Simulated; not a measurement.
# Nd4Au2P4O2, PBE: a self-consistent calculation at fixed positions

Program: an electronic-structure code (development build), plane waves with its own PAW datasets. The cell matches entry 4333897 of the Crystallography Open Database, at 0.982 times its volume per atom.

## Input

Lengths are in Å, energies in eV and positions fractional. Keys for the starting density, mixing and convergence are left out.

```yaml
crystal:
  lattice:
    - [0.0, 4.18342, 0.0]
    - [7.464599, -2.09171, 0.0]
    - [-0.99082, 2.09171, -7.415811]
  atoms:
    - { symbol: Nd, position: [0.13227, 0.95199, 0.68745] }
    - { symbol: Nd, position: [0.86773, 0.04801, 0.31255] }
    - { symbol: Nd, position: [0.17372, 0.61602, 0.26858] }
    - { symbol: Nd, position: [0.82628, 0.38398, 0.73142] }
    - { symbol: Au, position: [0.41175, 0.6975, 0.874] }
    - { symbol: Au, position: [0.58825, 0.3025, 0.126] }
    - { symbol: P, position: [0.1488, 0.2684, 0.9708] }
    - { symbol: P, position: [0.8512, 0.7316, 0.0292] }
    - { symbol: P, position: [0.5492, 0.6454, 0.547] }
    - { symbol: P, position: [0.4508, 0.3546, 0.453] }
    - { symbol: O, position: [0.28, 0.929, 0.369] }
    - { symbol: O, position: [0.72, 0.071, 0.631] }
kpoints:
  mp_grid: { grid: [5, 3, 3], shift: [0.0, 0.5, 0.5] }
magnetization:
  spin_polarized: false
scf:
  occupations: { method: fermi_dirac }
  lower_state_search: "off"
hamiltonian:
  pseudopotentials: { kind: paw }
  xc: pbe
basis:
  ecutwfc: 420
```

## Result

- Free energy: -59789.2291 eV per cell, -4982.4358 eV per atom (its zero depends on the PAW datasets)
- Energy extrapolated to zero smearing: -59788.0807 eV per cell
- Valence electrons: 126
- k-points at the start of the run: 23
- Spin: not polarised

Electrons near each atom are the smooth valence density's integral over a sphere (radii in Å: Nd 1.40, Au 1.40, P 1.39, O 0.95). The spheres may overlap, only waves up to 11 Å⁻¹ are summed, and the values aren't ionic charges.

| Atom | Electrons |
|---|---|
| Nd 1 | 11.57 |
| Nd 2 | 11.57 |
| Nd 3 | 11.58 |
| Nd 4 | 11.58 |
| Au 5 | 18.11 |
| Au 6 | 18.11 |
| P 7 | 4.75 |
| P 8 | 4.75 |
| P 9 | 4.77 |
| P 10 | 4.77 |
| O 11 | 5.67 |
| O 12 | 5.67 |

Long-wave Fourier components of the smooth valence density, as its integral over the cell times exp(-iG·r), in electrons:

| h k l | d, Å | Re | Im |
|---|---|---|---|
| 0 0 1 | 7.416 | 4.91 | 0.00 |
| 0 1 0 | 7.399 | -2.07 | 0.00 |
| 0 1 -1 | 5.623 | -6.42 | 0.00 |
| 0 1 1 | 4.922 | -26.2 | 0.00 |
| 1 0 0 | 3.921 | -8.21 | 0.00 |
| 1 -1 1 | 3.921 | -8.21 | 0.00 |
| 1 0 1 | 3.850 | -12.4 | 0.00 |
| 1 -1 0 | 3.850 | -12.4 | 0.00 |
| 0 0 2 | 3.708 | -19.5 | 0.00 |
| 0 2 0 | 3.699 | -6.32 | 0.00 |
| 0 1 -2 | 3.506 | 21.7 | 0.00 |
| 0 2 -1 | 3.501 | -21.8 | 0.00 |
| 1 0 -1 | 3.178 | -11.9 | 0.00 |
| 1 -1 2 | 3.178 | -11.9 | 0.00 |

This state isn't known to be the ground state.
